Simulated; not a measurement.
# Fe4Se4As4, r2SCAN +U: a self-consistent calculation at fixed positions

Program: an electronic-structure code (development build), plane waves with its own PAW datasets. The cell is a crystal's, with a point defect. It was generated, and needn't be a real material.

## Input

Lengths are in Å, energies in eV and positions fractional. Keys for the starting density, mixing and convergence are left out.

```yaml
crystal:
  lattice:
    - [5.865904, 0.020241, -0.041072]
    - [0.020241, 5.914421, -0.063539]
    - [-0.041072, -0.063539, 5.857379]
  atoms:
    - { symbol: Fe, position: [0.994336, 0.015542, 0.000493] }
    - { symbol: Fe, position: [0.498081, 0.019646, 0.491308] }
    - { symbol: Fe, position: [0.491192, 0.511505, 0.994067] }
    - { symbol: Fe, position: [0.99512, 0.488374, 0.506872] }
    - { symbol: Se, position: [0.659021, 0.593095, 0.650275] }
    - { symbol: As, position: [0.88044, 0.368015, 0.121993] }
    - { symbol: As, position: [0.105174, 0.898082, 0.396157] }
    - { symbol: As, position: [0.396796, 0.11191, 0.875506] }
    - { symbol: Se, position: [0.363229, 0.366196, 0.375233] }
    - { symbol: Se, position: [0.113819, 0.614523, 0.891717] }
    - { symbol: As, position: [0.85659, 0.124435, 0.596908] }
    - { symbol: Se, position: [0.621634, 0.865675, 0.128748] }
kpoints:
  mp_grid: { grid: [3, 3, 3], shift: [0.0, 0.0, 0.0] }
magnetization:
  spin_polarized: false
scf:
  occupations: { method: tetrahedron }
  lower_state_search: "off"
hamiltonian:
  pseudopotentials: { kind: paw }
  xc: r2scan
  hubbard:
    projectors: all-electron-ortho-atomic
    sites: [{ species: Fe, l: d, u: 6.45, j: 0.59 }]
basis:
  ecutwfc: 500
```

## Result

- Free energy: -59296.1757 eV per cell, -4941.3480 eV per atom (its zero depends on the PAW datasets)
- Valence electrons: 188
- k-points at the start of the run: 14
- Spin: not polarised

Electrons near each atom are the smooth valence density's integral over a sphere (radii in Å: Fe 1.40, Se 1.40, As 1.40). The spheres may overlap, only waves up to 11 Å⁻¹ are summed, and the values aren't ionic charges.

| Atom | Electrons |
|---|---|
| Fe 1 | 15.78 |
| Fe 2 | 16.04 |
| Fe 3 | 15.94 |
| Fe 4 | 16.04 |
| Se 5 | 15.18 |
| As 6 | 14.22 |
| As 7 | 14.17 |
| As 8 | 14.09 |
| Se 9 | 15.14 |
| Se 10 | 15.21 |
| As 11 | 14.36 |
| Se 12 | 15.23 |

Eigenvalues of the Hubbard occupation matrices (for one spin):

- Fe 1 3d: 0.19 0.30 0.96 0.97 0.98
- Fe 2 3d: 0.21 0.37 0.94 0.96 0.97
- Fe 3 3d: 0.25 0.26 0.96 0.97 0.98
- Fe 4 3d: 0.24 0.32 0.95 0.96 0.97

Long-wave Fourier components of the smooth valence density, as the integral over the cell of the density times exp(-iG·r), in electrons:

| h k l | d, Å | Re | Im |
|---|---|---|---|
| 0 1 0 | 5.913 | -1.51 | -5.74 |
| 1 0 0 | 5.865 | 1.28 | 4.98 |
| 0 0 1 | 5.856 | 0.01 | 0.12 |
| 0 1 -1 | 4.206 | -0.69 | 13.3 |
| 1 1 0 | 4.178 | -4.29 | 0.56 |
| 1 0 -1 | 4.173 | 0.08 | -1.11 |
| 1 -1 0 | 4.151 | -0.59 | -0.25 |
| 0 1 1 | 4.117 | -5.62 | 1.84 |
| 1 0 1 | 4.116 | -5.70 | -1.82 |
| 1 1 -1 | 3.442 | 14.7 | -3.20 |
| 1 -1 1 | 3.395 | 22.4 | 4.23 |
| 1 -1 -1 | 3.378 | 6.71 | 10.9 |
| 1 1 1 | 3.361 | 16.6 | -1.55 |
| 0 2 0 | 2.957 | 51.6 | -4.60 |

A later search on this cell and these settings reached a state 7.6 meV per atom lower, so the state above isn't the ground state. Spin polarisation was switched off, and a magnetic state may lie much lower.
